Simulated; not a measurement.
# Si2Cl2Zr2, PBE: a self-consistent calculation at fixed positions

Program: an electronic-structure code (development build), plane waves with its own PAW datasets. The cell is a known structure type with other elements put in, then strained and with its atoms displaced. It was generated, and needn't be a real material.

## Input

Lengths are in Å, energies in eV and positions fractional. Keys for the starting density, mixing and convergence are left out.

```yaml
crystal:
  lattice:
    - [3.699854, 0.005133, 0.010297]
    - [0.005133, 3.685111, 0.001877]
    - [0.023409, 0.004266, 8.327373]
  atoms:
    - { symbol: Si, position: [0.965765, 0.999049, 0.019906] }
    - { symbol: Si, position: [0.505894, 0.531535, 0.996272] }
    - { symbol: Cl, position: [0.01114, 0.486517, 0.620766] }
    - { symbol: Cl, position: [0.503533, 0.978905, 0.388015] }
    - { symbol: Zr, position: [0.990569, 0.501167, 0.259323] }
    - { symbol: Zr, position: [0.46055, 0.027827, 0.755098] }
kpoints:
  mp_grid: { grid: [5, 5, 2], shift: [0.5, 0.0, 0.0] }
magnetization:
  spin_polarized: false
scf:
  occupations: { method: fermi_dirac }
  lower_state_search: "off"
hamiltonian:
  pseudopotentials: { kind: paw }
  xc: pbe
basis:
  ecutwfc: 420
```

## Result

- Free energy: -11803.3529 eV per cell, -1967.2255 eV per atom (its zero depends on the PAW datasets)
- Energy extrapolated to zero smearing: -11803.2900 eV per cell
- Valence electrons: 46
- k-points at the start of the run: 26
- Spin: not polarised

Electrons near each atom are the smooth valence density's integral over a sphere (radii in Å: Si 1.40, Cl 1.28, Zr 1.40). The spheres may overlap, only waves up to 11 Å⁻¹ are summed, and the values aren't ionic charges.

| Atom | Electrons |
|---|---|
| Si 1 | 3.52 |
| Si 2 | 3.51 |
| Cl 3 | 6.28 |
| Cl 4 | 6.27 |
| Zr 5 | 10.03 |
| Zr 6 | 10.03 |

Long-wave Fourier components of the smooth valence density, as its integral over the cell times exp(-iG·r), in electrons:

| h k l | d, Å | Re | Im |
|---|---|---|---|
| 0 0 1 | 8.327 | -2.81 | -0.08 |
| 0 0 2 | 4.164 | -10.7 | 0.97 |
| 1 0 0 | 3.700 | 0.17 | -1.14 |
| 0 1 0 | 3.685 | -0.11 | -0.65 |
| 1 0 1 | 3.388 | 1.89 | -7.67 |
| 1 0 -1 | 3.374 | -2.87 | 8.51 |
| 0 1 1 | 3.371 | 2.32 | 7.83 |
| 0 1 -1 | 3.369 | -1.33 | -7.62 |
| 0 0 3 | 2.776 | 5.14 | -0.54 |
| 1 0 2 | 2.773 | -0.73 | -5.04 |
| 0 1 2 | 2.761 | -0.24 | 6.80 |
| 0 1 -2 | 2.758 | 1.03 | -4.56 |
| 1 0 -2 | 2.758 | -0.33 | 7.39 |
| 1 1 0 | 2.615 | -14.2 | -0.99 |

This state isn't known to be the ground state.
